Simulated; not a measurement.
# Pd2Hg2, a composed functional: a self-consistent calculation at fixed positions

Program: an electronic-structure code (development build), plane waves with its own PAW datasets. The cell is a known structure type with other elements put in, at an estimated volume. It was generated, and needn't be a real material.

## Input

Lengths are in Å, energies in eV and positions fractional. Keys for the starting density, mixing and convergence are left out.

```yaml
crystal:
  lattice:
    - [4.05609571, 0.0, 0.0]
    - [-2.02804836, 3.51268421, 0.0]
    - [0.0, 0.0, 5.20707313]
  atoms:
    - { symbol: Pd, position: [0.3333, 0.6667, 0.25] }
    - { symbol: Pd, position: [0.6666, 0.3333, 0.75] }
    - { symbol: Hg, position: [0.0, 0.0, 0.0] }
    - { symbol: Hg, position: [0.0, 0.0, 0.5] }
kpoints:
  mp_grid: { grid: [5, 5, 4], shift: [0.0, 0.0, 0.5] }
magnetization:
  spin_polarized: false
scf:
  occupations: { method: fermi_dirac }
  lower_state_search: "off"
hamiltonian:
  pseudopotentials: { kind: paw }
  xc: { exchange: r2scan, correlation: pbe }
basis:
  ecutwfc: 500
```

## Result

- Free energy: -41622.2867 eV per cell, -10405.5717 eV per atom (its zero depends on the PAW datasets)
- Energy extrapolated to zero smearing: -41622.2628 eV per cell
- Valence electrons: 76
- k-points at the start of the run: 18
- Spin: not polarised

Electrons near each atom are the smooth valence density's integral over a sphere (radii in Å: Pd 1.40, Hg 1.40). The spheres may overlap, only waves up to 11 Å⁻¹ are summed, and the values aren't ionic charges.

| Atom | Electrons |
|---|---|
| Pd 1 | 17.37 |
| Pd 2 | 17.37 |
| Hg 3 | 18.93 |
| Hg 4 | 18.93 |

Long-wave Fourier components of the smooth valence density, as its integral over the cell times exp(-iG·r), in electrons:

| h k l | d, Å | Re | Im |
|---|---|---|---|
| 0 1 0 | 3.513 | 15.0 | 0.00 |
| 1 0 0 | 3.513 | 15.0 | 0.00 |
| 1 -1 0 | 3.513 | 15.0 | 0.00 |
| 0 1 1 | 2.912 | 19.7 | 0.00 |
| 0 1 -1 | 2.912 | -19.7 | 0.00 |
| 1 0 1 | 2.912 | -19.7 | -0.01 |
| 1 0 -1 | 2.912 | 19.7 | 0.01 |
| 1 -1 1 | 2.912 | 19.7 | 0.01 |
| 1 -1 -1 | 2.912 | -19.7 | -0.01 |
| 0 0 2 | 2.603 | 1.25 | 0.00 |
| 0 1 2 | 2.092 | 24.6 | 0.00 |
| 0 1 -2 | 2.092 | 24.6 | 0.00 |
| 1 0 2 | 2.092 | 24.6 | 0.00 |
| 1 0 -2 | 2.092 | 24.6 | 0.00 |

This state isn't known to be the ground state.
